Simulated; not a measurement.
# AgNi4Na, a composed functional: a self-consistent calculation at fixed positions

Program: an electronic-structure code (development build), plane waves with its own PAW datasets. The cell is a known structure type with other elements put in, at an estimated volume. It was generated, and needn't be a real material.

## Input

Lengths are in Å, energies in eV and positions fractional. Keys for the starting density, mixing and convergence are left out.

```yaml
crystal:
  lattice:
    - [0.0, 3.447228, 3.447228]
    - [3.447228, 0.0, 3.447228]
    - [3.447228, 3.447228, 0.0]
  atoms:
    - { symbol: Ag, position: [0.25, 0.25, 0.25] }
    - { symbol: Ni, position: [0.625, 0.625, 0.625] }
    - { symbol: Ni, position: [0.125, 0.625, 0.625] }
    - { symbol: Ni, position: [0.625, 0.625, 0.125] }
    - { symbol: Ni, position: [0.625, 0.125, 0.625] }
    - { symbol: Na, position: [0.0, 0.0, 0.0] }
kpoints:
  mp_grid: { grid: [3, 3, 3], shift: [0, 0, 0] }
magnetization:
  spin_polarized: false
scf:
  occupations: { method: fermi_dirac, width: 0.0122 }
hamiltonian:
  pseudopotentials: { kind: paw }
  xc:
    exchange: pbe
    correlation: pbe
    exx: { coeff: 0.471, omega: 0.272 }
basis:
  ecutwfc: 420
```

## Result

The hybrid ran on the mesh above. Its free energy and density were then corrected to a 5×5×5 mesh, by adding the change that a PBE run showed between the two meshes.

- Free energy: -32424.4643 eV per cell, -5404.0774 eV per atom (its zero depends on the PAW datasets)
- Valence electrons: 100
- k-points at the start of the run: 4
- Spin: not polarised

Electrons near each atom are the smooth valence density's integral over a sphere (radii in Å: Ag 1.40, Ni 1.38, Na 1.40). The spheres may overlap, only waves up to 11 Å⁻¹ are summed, and the values aren't ionic charges.

| Atom | Electrons |
|---|---|
| Ag 1 | 18.03 |
| Ni 2 | 17.81 |
| Ni 3 | 17.81 |
| Ni 4 | 17.81 |
| Ni 5 | 17.81 |
| Na 6 | 8.48 |

Long-wave Fourier components of the smooth valence density, as its integral over the cell times exp(-iG·r), in electrons:

| h k l | d, Å | Re | Im |
|---|---|---|---|
| 0 0 1 | 3.981 | -14.2 | 6.67 |
| 0 1 0 | 3.981 | -14.2 | 6.67 |
| 1 0 0 | 3.981 | -14.2 | 6.67 |
| 1 1 1 | 3.981 | -14.2 | -6.67 |
| 0 1 1 | 3.447 | -6.83 | 0.00 |
| 1 0 1 | 3.447 | -6.83 | 0.00 |
| 1 1 0 | 3.447 | -6.83 | 0.00 |
| 1 2 1 | 2.438 | 16.6 | 0.00 |
| 2 1 1 | 2.438 | 16.6 | 0.00 |
| 0 1 -1 | 2.438 | 16.6 | 0.00 |
| 1 0 -1 | 2.438 | 16.6 | 0.00 |
| 1 1 2 | 2.438 | 16.6 | 0.00 |
| 1 -1 0 | 2.438 | 16.6 | 0.00 |
| 1 1 -1 | 2.079 | 20.9 | -24.3 |

This state isn't known to be the ground state.
